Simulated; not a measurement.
# Hg2Li2, PBE: a self-consistent calculation at fixed positions

Program: an electronic-structure code (development build), plane waves with its own PAW datasets. The cell is a known structure type with other elements put in, then strained and with its atoms displaced. It was generated, and needn't be a real material.

## Input

Lengths are in Å, energies in eV and positions fractional. Keys for the starting density, mixing and convergence are left out.

```yaml
crystal:
  lattice:
    - [-0.003679, 3.339549, 3.323633]
    - [3.330505, 0.00253, 3.317424]
    - [3.349578, 3.352413, -0.016543]
  atoms:
    - { symbol: Hg, position: [0.962596, 0.046103, 0.012589] }
    - { symbol: Hg, position: [0.305421, 0.208188, 0.180913] }
    - { symbol: Li, position: [0.524083, 0.492305, 0.47415] }
    - { symbol: Li, position: [0.784977, 0.823802, 0.710886] }
kpoints:
  mp_grid: { grid: [5, 5, 5], shift: [0.5, 0.0, 0.0] }
magnetization:
  spin_polarized: false
scf:
  occupations: { method: fermi_dirac }
  lower_state_search: "off"
hamiltonian:
  pseudopotentials: { kind: paw }
  xc: pbe
basis:
  ecutwfc: 420
```

## Result

- Free energy: -28036.9105 eV per cell, -7009.2276 eV per atom (its zero depends on the PAW datasets)
- Energy extrapolated to zero smearing: -28036.8878 eV per cell
- Valence electrons: 46
- k-points at the start of the run: 63
- Spin: not polarised

Electrons near each atom are the smooth valence density's integral over a sphere (radii in Å: Hg 1.40, Li 1.40). The spheres may overlap, only waves up to 11 Å⁻¹ are summed, and the values aren't ionic charges.

| Atom | Electrons |
|---|---|
| Hg 1 | 18.73 |
| Hg 2 | 18.73 |
| Li 3 | 2.64 |
| Li 4 | 2.69 |

Long-wave Fourier components of the smooth valence density, as its integral over the cell times exp(-iG·r), in electrons:

| h k l | d, Å | Re | Im |
|---|---|---|---|
| 0 0 1 | 3.874 | 18.5 | -13.0 |
| 1 0 0 | 3.854 | 7.77 | -8.13 |
| 1 1 1 | 3.848 | 6.63 | 9.94 |
| 0 1 0 | 3.844 | 16.9 | -16.8 |
| 1 0 1 | 3.345 | -0.12 | 0.92 |
| 0 1 1 | 3.342 | 2.25 | -12.7 |
| 1 1 0 | 3.329 | 0.47 | 1.46 |
| 1 1 2 | 2.369 | 19.6 | 4.87 |
| 1 0 -1 | 2.366 | 19.1 | -5.07 |
| 0 1 -1 | 2.363 | 21.9 | -4.93 |
| 1 -1 0 | 2.359 | 19.5 | -0.63 |
| 2 1 1 | 2.356 | 22.2 | -0.14 |
| 1 2 1 | 2.350 | 19.3 | 0.50 |
| 0 1 2 | 2.022 | -1.40 | -2.13 |

This state isn't known to be the ground state.
